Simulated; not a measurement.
# SH2, r2SCAN: a self-consistent calculation at fixed positions

Program: an electronic-structure code (development build), plane waves with its own PAW datasets. The system is an isolated atom, molecule or cluster in a periodic box.

## Input

Lengths are in Å, energies in eV and positions fractional. Keys for the starting density, mixing and convergence are left out.

```yaml
crystal:
  lattice:
    - [8.245509, 0.0, 0.0]
    - [0.0, 9.32749, 0.0]
    - [0.0, 0.0, 8.696041]
  atoms:
    - { symbol: S, position: [0.539820947, 0.45806041, 0.563662254] }
    - { symbol: H, position: [0.460179053, 0.406798709, 0.436337746] }
    - { symbol: H, position: [0.497448912, 0.593201291, 0.552188151] }
kpoints:
  mp_grid: { grid: [1, 1, 1], shift: [0.0, 0.0, 0.0] }
magnetization:
  spin_polarized: false
scf:
  occupations: { method: gaussian, width: 0.0707 }
  lower_state_search: "off"
hamiltonian:
  pseudopotentials: { kind: paw }
  xc: r2scan
basis:
  ecutwfc: 500
```

## Result

- Free energy: -937.9323 eV per cell, -312.6441 eV per atom (its zero depends on the PAW datasets)
- Energy extrapolated to zero smearing: -937.9323 eV per cell
- Valence electrons: 8
- k-points at the start of the run: 1
- Spin: not polarised

Electrons near each atom are the smooth valence density's integral over a sphere (radii in Å: S 1.32, H 0.66). The spheres may overlap, only waves up to 11 Å⁻¹ are summed, and the values aren't ionic charges.

| Atom | Electrons |
|---|---|
| S 1 | 5.63 |
| H 2 | 0.73 |
| H 3 | 0.79 |

Long-wave Fourier components of the smooth valence density, as its integral over the cell times exp(-iG·r), in electrons:

| h k l | d, Å | Re | Im |
|---|---|---|---|
| 0 1 0 | 9.328 | -6.95 | -1.49 |
| 0 0 1 | 8.696 | -6.73 | 2.13 |
| 1 0 0 | 8.245 | -6.96 | 1.14 |
| 0 1 1 | 6.361 | 6.12 | -0.67 |
| 0 1 -1 | 6.361 | 5.59 | 3.09 |
| 1 1 0 | 6.178 | 6.26 | 0.23 |
| 1 -1 0 | 6.178 | 5.83 | -2.30 |
| 1 0 1 | 5.983 | 5.41 | -2.80 |
| 1 0 -1 | 5.983 | 6.34 | 0.87 |
| 1 1 1 | 5.036 | -5.07 | 1.62 |
| 1 1 -1 | 5.036 | -5.48 | -1.91 |
| 1 -1 1 | 5.036 | -4.32 | 3.38 |
| 1 -1 -1 | 5.036 | -5.54 | 0.41 |
| 0 2 0 | 4.664 | 4.45 | 2.22 |

This state isn't known to be the ground state.
